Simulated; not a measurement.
# Ni2Cd, PBE: a self-consistent calculation at fixed positions

Program: an electronic-structure code (development build), plane waves with its own PAW datasets. The cell is a known structure type with other elements put in, then strained and with its atoms displaced. It was generated, and needn't be a real material.

## Input

Lengths are in Å, energies in eV and positions fractional. Keys for the starting density, mixing and convergence are left out.

```yaml
crystal:
  lattice:
    - [-0.012011, 0.009779, 3.785742]
    - [2.915107, 0.006976, -0.009178]
    - [1.473673, 4.185984, -1.886627]
  atoms:
    - { symbol: Ni, position: [0.394581, 0.584447, 0.722692] }
    - { symbol: Ni, position: [0.70537, 0.325789, 0.280813] }
    - { symbol: Cd, position: [0.005317, 0.004073, 0.03659] }
kpoints:
  mp_grid: { grid: [5, 7, 4], shift: [0.5, 0.5, 0.5] }
magnetization:
  spin_polarized: false
scf:
  occupations: { method: fermi_dirac }
  lower_state_search: "off"
hamiltonian:
  pseudopotentials: { kind: paw }
  xc: pbe
basis:
  ecutwfc: 420
```

## Result

- Free energy: -19932.3677 eV per cell, -6644.1226 eV per atom (its zero depends on the PAW datasets)
- Energy extrapolated to zero smearing: -19932.3008 eV per cell
- Valence electrons: 56
- k-points at the start of the run: 70
- Spin: not polarised

Electrons near each atom are the smooth valence density's integral over a sphere (radii in Å: Ni 1.38, Cd 1.40). The spheres may overlap, only waves up to 11 Å⁻¹ are summed, and the values aren't ionic charges.

| Atom | Electrons |
|---|---|
| Ni 1 | 17.45 |
| Ni 2 | 17.64 |
| Cd 3 | 19.05 |

Long-wave Fourier components of the smooth valence density, as its integral over the cell times exp(-iG·r), in electrons:

| h k l | d, Å | Re | Im |
|---|---|---|---|
| 0 0 1 | 4.187 | 10.0 | -3.60 |
| 1 0 0 | 3.456 | -0.78 | 4.55 |
| 1 0 -1 | 3.443 | -5.37 | 9.04 |
| 0 1 1 | 2.757 | -2.58 | -7.33 |
| 0 1 0 | 2.749 | -4.60 | -5.33 |
| 1 -1 -1 | 2.317 | 30.0 | -10.5 |
| 1 1 0 | 2.303 | 33.7 | -1.38 |
| 1 0 1 | 2.252 | 30.1 | -9.46 |
| 1 0 -2 | 2.241 | 27.4 | -1.06 |
| 0 0 2 | 2.094 | -11.6 | -3.89 |
| 1 -1 -2 | 2.028 | 5.87 | 5.74 |
| 1 -1 0 | 2.027 | 5.61 | 2.47 |
| 1 1 1 | 2.024 | 1.83 | -2.36 |
| 0 1 2 | 2.021 | 26.7 | 0.56 |

This state isn't known to be the ground state.
